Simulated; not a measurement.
# Pb3Cl2O2H2Li2SiS4, r2SCAN: a self-consistent calculation at fixed positions

Program: an electronic-structure code (development build), plane waves with its own PAW datasets. The cell is a stack of two films. It was generated, and needn't be a real material.

## Input

Lengths are in Å, energies in eV and positions fractional. Keys for the starting density, mixing and convergence are left out.

```yaml
crystal:
  lattice:
    - [6.091451, -0.093577, -0.013677]
    - [-2.775487, 6.048264, 0.060164]
    - [-0.022184, 0.086386, 9.708915]
  atoms:
    - { symbol: Pb, position: [0.622832, 0.502663, 0.207304] }
    - { symbol: Pb, position: [0.459821, 0.916425, 0.05812] }
    - { symbol: Cl, position: [0.144909, 0.559194, 0.314556] }
    - { symbol: Cl, position: [0.75514, 0.950422, 0.377695] }
    - { symbol: O, position: [0.328861, 0.135108, 0.22572] }
    - { symbol: O, position: [0.777732, 0.280533, 0.046751] }
    - { symbol: H, position: [0.146365, 0.119566, 0.192771] }
    - { symbol: H, position: [0.943356, 0.268503, 0.077984] }
    - { symbol: Li, position: [0.188467, 0.731267, 0.526311] }
    - { symbol: Li, position: [0.890771, 0.024084, 0.747417] }
    - { symbol: Pb, position: [0.527824, 0.351739, 0.645853] }
    - { symbol: Si, position: [0.252942, 0.674008, 0.884871] }
    - { symbol: S, position: [0.004822, 0.2638, 0.566882] }
    - { symbol: S, position: [0.203799, 0.302492, 0.884888] }
    - { symbol: S, position: [0.881648, 0.665824, 0.870837] }
    - { symbol: S, position: [0.446309, 0.834637, 0.701954] }
kpoints:
  mp_grid: { grid: [4, 3, 2], shift: [0.0, 0.0, 0.0] }
magnetization:
  spin_polarized: false
scf:
  occupations: { method: fermi_dirac, width: 0.0724 }
  lower_state_search: "off"
hamiltonian:
  pseudopotentials: { kind: paw }
  xc: r2scan
total_charge: -2
basis:
  ecutwfc: 500
```

## Result

- Free energy: -43765.3613 eV per cell, -2735.3351 eV per atom (its zero depends on the PAW datasets)
- Energy extrapolated to zero smearing: -43765.3044 eV per cell
- Valence electrons: 106
- k-points at the start of the run: 14
- Spin: not polarised

Electrons near each atom are the smooth valence density's integral over a sphere (radii in Å: Pb 1.40, Cl 1.28, O 0.95, H 0.66, Li 1.40, Si 1.40, S 1.32). The spheres may overlap, only waves up to 11 Å⁻¹ are summed, and the values aren't ionic charges.

| Atom | Electrons |
|---|---|
| Pb 1 | 11.82 |
| Pb 2 | 12.12 |
| Cl 3 | 6.24 |
| Cl 4 | 6.20 |
| O 5 | 5.66 |
| O 6 | 5.69 |
| H 7 | 0.75 |
| H 8 | 0.81 |
| Li 9 | 2.76 |
| Li 10 | 2.96 |
| Pb 11 | 11.80 |
| Si 12 | 3.84 |
| S 13 | 5.24 |
| S 14 | 5.29 |
| S 15 | 5.33 |
| S 16 | 5.49 |

Long-wave Fourier components of the smooth valence density, as its integral over the cell times exp(-iG·r), in electrons:

| h k l | d, Å | Re | Im |
|---|---|---|---|
| 0 0 1 | 9.708 | 9.07 | -5.43 |
| 0 1 0 | 6.004 | -6.22 | -7.01 |
| 1 0 0 | 5.497 | -18.5 | 2.06 |
| 1 -1 0 | 5.367 | -5.95 | -2.27 |
| 0 1 1 | 5.148 | 6.31 | 3.77 |
| 0 1 -1 | 5.066 | 1.67 | 3.63 |
| 0 0 2 | 4.854 | -8.66 | -14.3 |
| 1 0 1 | 4.791 | -2.58 | 4.55 |
| 1 0 -1 | 4.777 | -9.44 | -3.74 |
| 1 -1 -1 | 4.722 | -6.89 | -5.24 |
| 1 -1 1 | 4.672 | -12.1 | -1.66 |
| 0 1 2 | 3.808 | -3.39 | 0.87 |
| 0 1 -2 | 3.742 | 22.1 | -0.42 |
| 1 0 2 | 3.645 | 10.4 | 22.7 |

This state isn't known to be the ground state.
